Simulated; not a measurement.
# Au4Pb8, PBE: a self-consistent calculation at fixed positions

Program: an electronic-structure code (development build), plane waves with its own PAW datasets. The cell is strained, with displaced atoms. It was generated, and needn't be a real material.

## Input

Lengths are in Å, energies in eV and positions fractional. Keys for the starting density, mixing and convergence are left out.

```yaml
crystal:
  lattice:
    - [0.053904, 7.173123, 5.534501]
    - [3.755358, -3.644213, 2.876828]
    - [3.707244, 3.647108, -2.810762]
  atoms:
    - { symbol: Au, position: [0.121212, 0.132925, 0.870241] }
    - { symbol: Au, position: [0.626384, 0.618814, 0.369847] }
    - { symbol: Au, position: [0.377769, 0.377121, 0.615019] }
    - { symbol: Au, position: [0.877936, 0.888107, 0.137978] }
    - { symbol: Pb, position: [0.331266, 0.811415, 0.500679] }
    - { symbol: Pb, position: [0.842904, 0.329831, 0.982627] }
    - { symbol: Pb, position: [0.074597, 0.25499, 0.42371] }
    - { symbol: Pb, position: [0.580776, 0.741711, 0.912355] }
    - { symbol: Pb, position: [0.158156, 0.67542, 0.000849] }
    - { symbol: Pb, position: [0.673344, 0.132651, 0.485852] }
    - { symbol: Pb, position: [0.424019, 0.263255, 0.055455] }
    - { symbol: Pb, position: [0.91289, 0.73778, 0.578456] }
kpoints:
  mp_grid: { grid: [2, 3, 3], shift: [0.0, 0.5, 0.5] }
magnetization:
  spin_polarized: false
scf:
  occupations: { method: fermi_dirac }
  lower_state_search: "off"
hamiltonian:
  pseudopotentials: { kind: paw }
  xc: pbe
basis:
  ecutwfc: 420
```

## Result

- Free energy: -147848.9181 eV per cell, -12320.7432 eV per atom (its zero depends on the PAW datasets)
- Energy extrapolated to zero smearing: -147848.8424 eV per cell
- Valence electrons: 188
- k-points at the start of the run: 10
- Spin: not polarised

Electrons near each atom are the smooth valence density's integral over a sphere (radii in Å: Au 1.40, Pb 1.40). The spheres may overlap, only waves up to 11 Å⁻¹ are summed, and the values aren't ionic charges.

| Atom | Electrons |
|---|---|
| Au 1 | 17.88 |
| Au 2 | 17.89 |
| Au 3 | 17.87 |
| Au 4 | 17.91 |
| Pb 5 | 11.99 |
| Pb 6 | 12.01 |
| Pb 7 | 11.99 |
| Pb 8 | 12.00 |
| Pb 9 | 12.00 |
| Pb 10 | 12.01 |
| Pb 11 | 11.98 |
| Pb 12 | 12.00 |

Long-wave Fourier components of the smooth valence density, as its integral over the cell times exp(-iG·r), in electrons:

| h k l | d, Å | Re | Im |
|---|---|---|---|
| 1 0 0 | 8.775 | 2.06 | 1.74 |
| 0 1 0 | 5.772 | -1.74 | 0.43 |
| 0 0 1 | 5.695 | -1.41 | 0.76 |
| 1 0 1 | 5.196 | 42.3 | -1.39 |
| 1 -1 0 | 5.190 | 41.8 | 5.39 |
| 1 1 0 | 4.523 | 2.57 | 0.93 |
| 0 1 -1 | 4.478 | -2.37 | -1.18 |
| 1 -1 1 | 4.463 | 0.59 | -3.69 |
| 1 0 -1 | 4.446 | -2.49 | -0.36 |
| 2 0 0 | 4.388 | 4.19 | 0.86 |
| 2 0 1 | 3.801 | 2.95 | -1.13 |
| 2 -1 0 | 3.774 | -4.05 | 1.59 |
| 0 1 1 | 3.731 | 20.7 | -4.24 |
| 1 1 -1 | 3.639 | -1.08 | 1.02 |

This state isn't known to be the ground state.
